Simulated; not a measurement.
# BiNaF6, r2SCAN with spin-orbit coupling: a self-consistent calculation at fixed positions

Program: an electronic-structure code (development build), plane waves with its own PAW datasets. The cell is strained, with displaced atoms. It was generated, and needn't be a real material.

## Input

Lengths are in Å, energies in eV and positions fractional. Keys for the starting density, mixing and convergence are left out.

```yaml
crystal:
  lattice:
    - [5.609265, 0.023573, 0.172341]
    - [-2.784217, 4.78796, -0.093749]
    - [0.145661, -3.207915, 5.129407]
  atoms:
    - { symbol: Bi, position: [0.008365, 0.006098, 0.998645] }
    - { symbol: Na, position: [0.506724, 0.995325, 0.516174] }
    - { symbol: F, position: [0.37345, 0.192062, 0.225557] }
    - { symbol: F, position: [0.025246, 0.397391, 0.221729] }
    - { symbol: F, position: [0.798266, 0.816155, 0.218432] }
    - { symbol: F, position: [0.587793, 0.77424, 0.750306] }
    - { symbol: F, position: [0.972511, 0.57625, 0.74833] }
    - { symbol: F, position: [0.18718, 0.151466, 0.761089] }
kpoints:
  mp_grid: { grid: [4, 5, 4], shift: [0.5, 0.0, 0.0] }
magnetization:
  noncollinear: true
  spin_orbit: true
scf:
  occupations: { method: fermi_dirac, width: 0.0548 }
hamiltonian:
  pseudopotentials: { kind: paw_fr }
  xc: r2scan
basis:
  ecutwfc: 500
```

## Result

- Free energy: -18724.0544 eV per cell, -2340.5068 eV per atom (its zero depends on the PAW datasets)
- Energy extrapolated to zero smearing: -18724.0544 eV per cell
- Valence electrons: 66
- k-points at the start of the run: 40
- Spin: spinor wavefunctions, with every site's spin moment under 0.01 μB

Electrons near each atom are the smooth valence density's integral over a sphere (radii in Å: Bi 1.40, Na 1.40, F 0.96). The spheres may overlap, only waves up to 11 Å⁻¹ are summed, and the values aren't ionic charges.

| Atom | Electrons |
|---|---|
| Bi 1 | 13.32 |
| Na 2 | 8.11 |
| F 3 | 6.72 |
| F 4 | 6.77 |
| F 5 | 6.69 |
| F 6 | 6.64 |
| F 7 | 6.70 |
| F 8 | 6.72 |

Long-wave Fourier components of the smooth valence density, as the integral over the cell of the density times exp(-iG·r), in electrons:

| h k l | d, Å | Re | Im |
|---|---|---|---|
| 0 0 1 | 5.117 | 7.32 | 1.24 |
| 1 0 0 | 4.700 | 10.1 | -1.11 |
| 0 1 -1 | 4.586 | 11.4 | -1.52 |
| 1 -1 0 | 4.528 | 11.3 | 0.50 |
| 1 -1 1 | 4.187 | 17.4 | -2.19 |
| 0 1 0 | 4.063 | 15.9 | 0.01 |
| 1 0 -1 | 4.011 | 16.0 | 0.11 |
| 1 0 1 | 3.090 | 17.0 | -1.73 |
| 0 1 -2 | 3.003 | 15.3 | 0.31 |
| 1 -1 -1 | 2.925 | 16.2 | 0.80 |
| 2 -1 0 | 2.800 | -0.31 | -2.09 |
| 1 1 -1 | 2.789 | 1.16 | -1.92 |
| 1 -2 1 | 2.768 | -0.99 | 0.19 |
| 1 -1 2 | 2.656 | -5.44 | 1.12 |

This state isn't known to be the ground state.
